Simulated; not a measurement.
# CuCd, r2SCAN: a self-consistent calculation at fixed positions

Program: an electronic-structure code (development build), plane waves with its own PAW datasets. The cell is a known structure type with other elements put in, then strained and with its atoms displaced. It was generated, and needn't be a real material.

## Input

Lengths are in Å, energies in eV and positions fractional. Keys for the starting density, mixing and convergence are left out.

```yaml
crystal:
  lattice:
    - [3.247896, -0.008091, -0.009312]
    - [-0.008091, 3.25606, -0.042635]
    - [-0.009312, -0.042635, 3.300466]
  atoms:
    - { symbol: Cu, position: [0.025075, 0.997037, 0.009485] }
    - { symbol: Cd, position: [0.495491, 0.496596, 0.491164] }
kpoints:
  mp_grid: { grid: [6, 6, 6], shift: [0.0, 0.0, 0.5] }
magnetization:
  spin_polarized: false
scf:
  occupations: { method: fermi_dirac }
  lower_state_search: "off"
hamiltonian:
  pseudopotentials: { kind: paw }
  xc: r2scan
basis:
  ecutwfc: 500
```

## Result

- Free energy: -14899.1953 eV per cell, -7449.5976 eV per atom (its zero depends on the PAW datasets)
- Energy extrapolated to zero smearing: -14899.1885 eV per cell
- Valence electrons: 39
- k-points at the start of the run: 108
- Spin: not polarised

Electrons near each atom are the smooth valence density's integral over a sphere (radii in Å: Cu 1.40, Cd 1.40). The spheres may overlap, only waves up to 11 Å⁻¹ are summed, and the values aren't ionic charges.

| Atom | Electrons |
|---|---|
| Cu 1 | 18.30 |
| Cd 2 | 18.76 |

Long-wave Fourier components of the smooth valence density, as its integral over the cell times exp(-iG·r), in electrons:

| h k l | d, Å | Re | Im |
|---|---|---|---|
| 0 0 1 | 3.300 | 0.90 | -1.71 |
| 0 1 0 | 3.255 | 0.93 | -0.02 |
| 1 0 0 | 3.248 | 0.76 | -2.78 |
| 0 1 -1 | 2.348 | 23.7 | 0.62 |
| 1 0 -1 | 2.321 | 23.5 | -1.53 |
| 1 0 1 | 2.308 | 23.1 | -1.82 |
| 1 -1 0 | 2.305 | 23.2 | -2.14 |
| 1 1 0 | 2.293 | 23.2 | -1.21 |
| 0 1 1 | 2.288 | 23.2 | 0.31 |
| 1 1 -1 | 1.903 | 2.26 | -0.82 |
| 1 -1 1 | 1.903 | 2.00 | -3.11 |
| 1 -1 -1 | 1.877 | 2.26 | -0.85 |
| 1 1 1 | 1.864 | 2.17 | -3.02 |
| 0 0 2 | 1.650 | 16.5 | -0.37 |

This state isn't known to be the ground state.
